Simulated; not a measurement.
# Si3BiO6, r2SCAN: a self-consistent calculation at fixed positions

Program: an electronic-structure code (development build), plane waves with its own PAW datasets. The cell is a known structure type with other elements put in, then strained and with its atoms displaced. It was generated, and needn't be a real material.

## Input

Lengths are in Å, energies in eV and positions fractional. Keys for the starting density, mixing and convergence are left out.

```yaml
crystal:
  lattice:
    - [3.843111, 2.684673, 0.049669]
    - [3.850759, -2.695573, 0.029156]
    - [1.825193, -0.028434, -6.760734]
  atoms:
    - { symbol: Si, position: [0.679936, 0.31372, 0.482809] }
    - { symbol: Si, position: [0.317901, 0.190291, 0.296842] }
    - { symbol: Si, position: [0.763448, 0.705036, 0.68735] }
    - { symbol: Bi, position: [0.97526, 0.030327, 0.000267] }
    - { symbol: O, position: [0.376412, 0.307989, 0.453915] }
    - { symbol: O, position: [0.667868, 0.604475, 0.546892] }
    - { symbol: O, position: [0.479131, 0.080808, 0.120001] }
    - { symbol: O, position: [0.923431, 0.489093, 0.889308] }
    - { symbol: O, position: [0.82933, 0.03473, 0.672338] }
    - { symbol: O, position: [0.951677, 0.221135, 0.306389] }
kpoints:
  mp_grid: { grid: [4, 4, 3], shift: [0.0, 0.5, 0.5] }
magnetization:
  spin_polarized: false
scf:
  occupations: { method: fermi_dirac, width: 0.0234 }
  lower_state_search: "off"
hamiltonian:
  pseudopotentials: { kind: paw }
  xc: r2scan
total_charge: -1
basis:
  ecutwfc: 500
```

## Result

- Free energy: -17726.3206 eV per cell, -1772.6321 eV per atom (its zero depends on the PAW datasets)
- Energy extrapolated to zero smearing: -17726.3193 eV per cell
- Valence electrons: 64
- k-points at the start of the run: 24
- Spin: not polarised

Electrons near each atom are the smooth valence density's integral over a sphere (radii in Å: Si 1.40, Bi 1.40, O 0.95). The spheres may overlap, only waves up to 11 Å⁻¹ are summed, and the values aren't ionic charges.

| Atom | Electrons |
|---|---|
| Si 1 | 8.41 |
| Si 2 | 8.28 |
| Si 3 | 7.14 |
| Bi 4 | 12.86 |
| O 5 | 6.26 |
| O 6 | 6.31 |
| O 7 | 6.01 |
| O 8 | 5.82 |
| O 9 | 5.95 |
| O 10 | 6.05 |

Long-wave Fourier components of the smooth valence density, as its integral over the cell times exp(-iG·r), in electrons:

| h k l | d, Å | Re | Im |
|---|---|---|---|
| 0 0 1 | 6.779 | 1.19 | -0.92 |
| 0 1 0 | 4.363 | 9.37 | -14.3 |
| 1 0 0 | 4.360 | 9.49 | 12.1 |
| 0 1 1 | 3.955 | 1.91 | -3.04 |
| 1 0 1 | 3.926 | 3.74 | 2.67 |
| 1 1 0 | 3.724 | 1.99 | -2.43 |
| 1 1 1 | 3.676 | 1.41 | 0.59 |
| 1 0 -1 | 3.453 | 20.8 | -6.62 |
| 0 1 -1 | 3.437 | 20.9 | 5.13 |
| 0 0 2 | 3.389 | 10.6 | -0.83 |
| 1 1 -1 | 2.965 | 2.76 | -1.96 |
| 0 1 2 | 2.900 | 4.21 | -9.70 |
| 1 1 2 | 2.894 | 8.19 | -0.56 |
| 1 0 2 | 2.879 | 3.54 | 8.16 |

This state isn't known to be the ground state.
